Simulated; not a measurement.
# YTe, PBE: a self-consistent calculation at fixed positions

Program: an electronic-structure code (development build), plane waves with its own PAW datasets. The cell is strained, with displaced atoms. It was generated, and needn't be a real material.

## Input

Lengths are in Å, energies in eV and positions fractional. Keys for the starting density, mixing and convergence are left out.

```yaml
crystal:
  lattice:
    - [0.038246, 2.85095, 2.934659]
    - [3.079623, -0.065939, 3.038845]
    - [3.016664, 2.892175, -0.00298]
  atoms:
    - { symbol: "Y", position: [0.993863, 0.029857, 0.999731] }
    - { symbol: Te, position: [0.484588, 0.501413, 0.496875] }
kpoints:
  mp_grid: { grid: [5, 5, 5], shift: [0.0, 0.5, 0.0] }
magnetization:
  spin_polarized: false
scf:
  occupations: { method: fermi_dirac }
  lower_state_search: "off"
hamiltonian:
  pseudopotentials: { kind: paw }
  xc: pbe
basis:
  ecutwfc: 420
```

## Result

- Free energy: -10831.0127 eV per cell, -5415.5063 eV per atom (its zero depends on the PAW datasets)
- Energy extrapolated to zero smearing: -10830.9937 eV per cell
- Valence electrons: 27
- k-points at the start of the run: 63
- Spin: not polarised

Electrons near each atom are the smooth valence density's integral over a sphere (radii in Å: Y 1.40, Te 1.40). The spheres may overlap, only waves up to 11 Å⁻¹ are summed, and the values aren't ionic charges.

| Atom | Electrons |
|---|---|
| Y 1 | 9.02 |
| Te 2 | 14.39 |

Long-wave Fourier components of the smooth valence density, as its integral over the cell times exp(-iG·r), in electrons:

| h k l | d, Å | Re | Im |
|---|---|---|---|
| 0 1 0 | 3.522 | -4.60 | -1.08 |
| 0 0 1 | 3.427 | -4.45 | -0.20 |
| 1 1 1 | 3.417 | -4.45 | -2.03 |
| 1 0 0 | 3.361 | -4.38 | -0.78 |
| 0 1 1 | 3.028 | 14.7 | -0.89 |
| 1 1 0 | 2.986 | 14.5 | 0.04 |
| 1 0 1 | 2.903 | 14.0 | 1.26 |
| 1 2 1 | 2.162 | 9.71 | -0.42 |
| 0 1 -1 | 2.120 | 9.55 | -0.77 |
| 1 -1 0 | 2.103 | 9.40 | 1.37 |
| 1 0 -1 | 2.091 | 9.43 | 0.61 |
| 1 1 2 | 2.088 | 9.33 | 0.36 |
| 2 1 1 | 2.045 | 8.96 | 0.94 |
| 0 2 1 | 1.843 | -3.05 | -0.88 |

This state isn't known to be the ground state.
